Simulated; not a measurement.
# Ca, r2SCAN: a self-consistent calculation at fixed positions

Program: an electronic-structure code (development build), plane waves with its own PAW datasets. The system is an isolated atom, molecule or cluster in a periodic box.

## Input

Lengths are in Å, energies in eV and positions fractional. Keys for the starting density, mixing and convergence are left out.

```yaml
crystal:
  lattice:
    - [9.889147, 0.0, 0.0]
    - [0.0, 11.495815, 0.0]
    - [0.0, 0.0, 11.394587]
  atoms:
    - { symbol: Ca, position: [0.890408, 0.658785, 0.388682] }
kpoints:
  mp_grid: { grid: [1, 1, 1], shift: [0.0, 0.0, 0.0] }
magnetization:
  spin_polarized: false
scf:
  occupations: { method: methfessel_paxton, width: 0.1563 }
  lower_state_search: "off"
hamiltonian:
  pseudopotentials: { kind: paw }
  xc: r2scan
basis:
  ecutwfc: 500
```

## Result

- Free energy: -1819.6103 eV per cell, -1819.6103 eV per atom (its zero depends on the PAW datasets)
- Energy extrapolated to zero smearing: -1819.6103 eV per cell
- Valence electrons: 10
- k-points at the start of the run: 1
- Spin: not polarised

Electrons near each atom are the smooth valence density's integral over a sphere (radii in Å: Ca 1.40). The spheres may overlap, only waves up to 11 Å⁻¹ are summed, and the values aren't ionic charges.

| Atom | Electrons |
|---|---|
| Ca 1 | 8.18 |

Long-wave Fourier components of the smooth valence density, as its integral over the cell times exp(-iG·r), in electrons:

| h k l | d, Å | Re | Im |
|---|---|---|---|
| 0 1 0 | 11.496 | -5.06 | 7.84 |
| 0 0 1 | 11.395 | -7.13 | -6.00 |
| 1 0 0 | 9.889 | 7.04 | 5.79 |
| 0 1 1 | 8.093 | 8.38 | -2.58 |
| 0 1 -1 | 8.093 | -1.10 | -8.70 |
| 1 1 0 | 7.497 | -8.19 | 2.62 |
| 1 -1 0 | 7.497 | 0.99 | -8.54 |
| 1 0 1 | 7.469 | -1.56 | -8.44 |
| 1 0 -1 | 7.469 | -8.59 | 0.09 |
| 1 1 1 | 6.263 | 7.53 | 3.10 |
| 1 1 -1 | 6.263 | 4.34 | -6.89 |
| 1 -1 1 | 6.263 | -5.93 | 5.59 |
| 1 -1 -1 | 6.263 | 4.49 | 6.80 |
| 0 2 0 | 5.748 | -3.26 | -7.21 |

This state isn't known to be the ground state.
